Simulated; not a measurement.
# S4Tl3Ta, PBE: a self-consistent calculation at fixed positions

Program: an electronic-structure code (development build), plane waves with its own PAW datasets. The cell is disordered. It was generated, and needn't be a real material.

## Input

Lengths are in Å, energies in eV and positions fractional. Keys for the starting density, mixing and convergence are left out.

```yaml
crystal:
  lattice:
    - [6.598831, -0.690314, -0.704269]
    - [0.245807, 6.043899, -0.427239]
    - [-0.87152, -0.185394, 6.09958]
  atoms:
    - { symbol: S, position: [0.158494, 0.22679, 0.875012] }
    - { symbol: S, position: [0.982159, 0.625606, 0.906854] }
    - { symbol: S, position: [0.750319, 0.07514, 0.684283] }
    - { symbol: S, position: [0.581218, 0.27455, 0.011971] }
    - { symbol: Tl, position: [0.756812, 0.866886, 0.219381] }
    - { symbol: Tl, position: [0.36689, 0.792376, 0.766778] }
    - { symbol: Tl, position: [0.280759, 0.959457, 0.265445] }
    - { symbol: Ta, position: [0.001901, 0.40415, 0.397296] }
kpoints:
  mp_grid: { grid: [3, 3, 3], shift: [0.0, 0.0, 0.0] }
magnetization:
  spin_polarized: false
scf:
  occupations: { method: fermi_dirac }
  lower_state_search: "off"
hamiltonian:
  pseudopotentials: { kind: paw }
  xc: pbe
basis:
  ecutwfc: 420
```

## Result

- Free energy: -47866.4326 eV per cell, -5983.3041 eV per atom (its zero depends on the PAW datasets)
- Energy extrapolated to zero smearing: -47866.2676 eV per cell
- Valence electrons: 76
- k-points at the start of the run: 14
- Spin: not polarised

Electrons near each atom are the smooth valence density's integral over a sphere (radii in Å: S 1.32, Tl 1.40, Ta 1.40). The spheres may overlap, only waves up to 11 Å⁻¹ are summed, and the values aren't ionic charges.

| Atom | Electrons |
|---|---|
| S 1 | 4.95 |
| S 2 | 4.99 |
| S 3 | 4.94 |
| S 4 | 4.96 |
| Tl 5 | 11.18 |
| Tl 6 | 11.17 |
| Tl 7 | 11.18 |
| Ta 8 | 10.52 |

Long-wave Fourier components of the smooth valence density, as the integral over the cell of the density times exp(-iG·r), in electrons:

| h k l | d, Å | Re | Im |
|---|---|---|---|
| 1 0 0 | 6.452 | 5.08 | -4.22 |
| 0 1 0 | 6.009 | 12.7 | 6.82 |
| 0 0 1 | 5.937 | 4.17 | -6.61 |
| 1 0 -1 | 5.038 | -12.5 | 6.88 |
| 1 -1 0 | 4.594 | -15.0 | 5.22 |
| 0 1 -1 | 4.509 | 2.66 | 8.70 |
| 1 1 0 | 4.224 | -9.97 | -8.73 |
| 0 1 1 | 3.986 | 1.93 | -3.48 |
| 1 1 -1 | 3.936 | 2.47 | -5.50 |
| 1 0 1 | 3.911 | -0.59 | -5.38 |
| 1 -1 -1 | 3.789 | 11.8 | -0.75 |
| 1 -1 1 | 3.495 | -0.02 | -13.0 |
| 2 0 0 | 3.226 | -7.92 | 6.09 |
| 2 0 -1 | 3.187 | 0.52 | -9.99 |

This state isn't known to be the ground state.
